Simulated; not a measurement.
# CsHgN3O6, a composed functional: a self-consistent calculation at fixed positions

Program: an electronic-structure code (development build), plane waves with its own PAW datasets. The cell is a known structure type with other elements put in, at an estimated volume. It was generated, and needn't be a real material.

## Input

Lengths are in Å, energies in eV and positions fractional. Keys for the starting density, mixing and convergence are left out.

```yaml
crystal:
  lattice:
    - [5.512941, 0.0, 0.0]
    - [0.0, 5.512941, 0.0]
    - [0.0, 0.0, 5.512941]
  atoms:
    - { symbol: Cs, position: [0.0, 0.0, 0.0] }
    - { symbol: Hg, position: [0.5, 0.5, 0.5] }
    - { symbol: "N", position: [0.0, 0.5, 0.5] }
    - { symbol: "N", position: [0.5, 0.0, 0.5] }
    - { symbol: "N", position: [0.5, 0.5, 0.0] }
    - { symbol: O, position: [0.0, 0.24, 0.5] }
    - { symbol: O, position: [0.0, 0.76, 0.5] }
    - { symbol: O, position: [0.5, 0.0, 0.24] }
    - { symbol: O, position: [0.5, 0.0, 0.76] }
    - { symbol: O, position: [0.24, 0.5, 0.0] }
    - { symbol: O, position: [0.76, 0.5, 0.0] }
kpoints:
  mp_grid: { grid: [3, 3, 3], shift: [0.0, 0.0, 0.0] }
magnetization:
  spin_polarized: false
scf:
  occupations: { method: fermi_dirac }
  lower_state_search: "off"
hamiltonian:
  pseudopotentials: { kind: paw }
  xc: { exchange: r2scan, correlation: pbesol }
basis:
  ecutwfc: 500
```

## Result

- Free energy: -24087.7563 eV per cell, -2189.7960 eV per atom (its zero depends on the PAW datasets)
- Energy extrapolated to zero smearing: -24087.5088 eV per cell
- Valence electrons: 80
- k-points at the start of the run: 4
- Spin: not polarised

Electrons near each atom are the smooth valence density's integral over a sphere (radii in Å: Cs 1.40, Hg 1.40, N 1.02, O 0.95). The spheres may overlap, only waves up to 11 Å⁻¹ are summed, and the values aren't ionic charges.

| Atom | Electrons |
|---|---|
| Cs 1 | 6.72 |
| Hg 2 | 18.44 |
| N 3 | 4.93 |
| N 4 | 4.93 |
| N 5 | 4.93 |
| O 6 | 5.53 |
| O 7 | 5.53 |
| O 8 | 5.53 |
| O 9 | 5.53 |
| O 10 | 5.53 |
| O 11 | 5.53 |

Long-wave Fourier components of the smooth valence density, as its integral over the cell times exp(-iG·r), in electrons:

| h k l | d, Å | Re | Im |
|---|---|---|---|
| 0 0 1 | 5.513 | -14.4 | 0.00 |
| 0 1 0 | 5.513 | -14.4 | 0.00 |
| 1 0 0 | 5.513 | -14.4 | 0.00 |
| 0 1 1 | 3.898 | 5.91 | 0.00 |
| 0 1 -1 | 3.898 | 5.91 | 0.00 |
| 1 0 1 | 3.898 | 5.91 | 0.00 |
| 1 0 -1 | 3.898 | 5.91 | 0.00 |
| 1 1 0 | 3.898 | 5.91 | 0.00 |
| 1 -1 0 | 3.898 | 5.91 | 0.00 |
| 1 1 1 | 3.183 | -1.79 | 0.00 |
| 1 1 -1 | 3.183 | -1.79 | 0.00 |
| 1 -1 1 | 3.183 | -1.79 | 0.00 |
| 1 -1 -1 | 3.183 | -1.79 | 0.00 |
| 0 0 2 | 2.756 | 30.5 | 0.00 |

This state isn't known to be the ground state.
